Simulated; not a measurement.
# Sb2F6Rb2Au3, r2SCAN: a self-consistent calculation at fixed positions

Program: an electronic-structure code (development build), plane waves with its own PAW datasets. The cell is a stack of two films. It was generated, and needn't be a real material.

## Input

Lengths are in Å, energies in eV and positions fractional. Keys for the starting density, mixing and convergence are left out.

```yaml
crystal:
  lattice:
    - [9.711005, -0.047088, -0.079169]
    - [1.090095, 4.599068, -0.034274]
    - [-0.059553, -0.038375, 7.080793]
  atoms:
    - { symbol: Sb, position: [0.083717, 0.485142, 0.25858] }
    - { symbol: Sb, position: [0.605477, 0.073261, 0.230307] }
    - { symbol: F, position: [0.114874, 0.890487, 0.24775] }
    - { symbol: F, position: [0.513665, 0.887517, 0.425112] }
    - { symbol: F, position: [0.304851, 0.336279, 0.200117] }
    - { symbol: F, position: [0.036642, 0.496982, 0.041024] }
    - { symbol: F, position: [0.499789, 0.864679, 0.08322] }
    - { symbol: F, position: [0.786687, 0.753872, 0.234112] }
    - { symbol: Rb, position: [0.890068, 0.613991, 0.683164] }
    - { symbol: Rb, position: [0.595898, 0.253146, 0.744678] }
    - { symbol: Au, position: [0.232172, 0.458971, 0.704161] }
    - { symbol: Au, position: [0.145365, 0.981522, 0.834537] }
    - { symbol: Au, position: [0.367927, 0.871372, 0.576016] }
kpoints:
  mp_grid: { grid: [2, 4, 3], shift: [0.0, 0.5, 0.5] }
magnetization:
  spin_polarized: false
scf:
  occupations: { method: fermi_dirac }
  lower_state_search: "off"
hamiltonian:
  pseudopotentials: { kind: paw }
  xc: r2scan
basis:
  ecutwfc: 500
```

## Result

- Free energy: -63898.8883 eV per cell, -4915.2991 eV per atom (its zero depends on the PAW datasets)
- Energy extrapolated to zero smearing: -63898.8332 eV per cell
- Valence electrons: 147
- k-points at the start of the run: 12
- Spin: not polarised

Electrons near each atom are the smooth valence density's integral over a sphere (radii in Å: Sb 1.40, F 0.96, Rb 1.40, Au 1.40). The spheres may overlap, only waves up to 11 Å⁻¹ are summed, and the values aren't ionic charges.

| Atom | Electrons |
|---|---|
| Sb 1 | 14.18 |
| Sb 2 | 13.38 |
| F 3 | 6.72 |
| F 4 | 6.93 |
| F 5 | 6.66 |
| F 6 | 7.02 |
| F 7 | 6.77 |
| F 8 | 6.71 |
| Rb 9 | 7.47 |
| Rb 10 | 7.47 |
| Au 11 | 17.88 |
| Au 12 | 17.83 |
| Au 13 | 18.20 |

Long-wave Fourier components of the smooth valence density, as its integral over the cell times exp(-iG·r), in electrons:

| h k l | d, Å | Re | Im |
|---|---|---|---|
| 1 0 0 | 9.459 | -1.18 | -39.7 |
| 0 0 1 | 7.080 | -4.68 | -0.33 |
| 1 0 -1 | 5.705 | -5.88 | 1.00 |
| 1 0 1 | 5.631 | 38.5 | 8.93 |
| 2 0 0 | 4.730 | -0.10 | -27.2 |
| 0 1 0 | 4.604 | 9.62 | 14.2 |
| 1 1 0 | 4.565 | -30.5 | 7.49 |
| 2 0 -1 | 3.958 | 17.4 | -1.96 |
| 2 0 1 | 3.908 | -5.30 | -40.9 |
| 0 1 -1 | 3.879 | -4.31 | -5.93 |
| 1 1 -1 | 3.868 | -12.7 | -18.9 |
| 0 1 1 | 3.840 | 1.43 | -13.0 |
| 1 -1 0 | 3.815 | -28.2 | 4.10 |
| 1 1 1 | 3.807 | 15.1 | 31.2 |

This state isn't known to be the ground state.
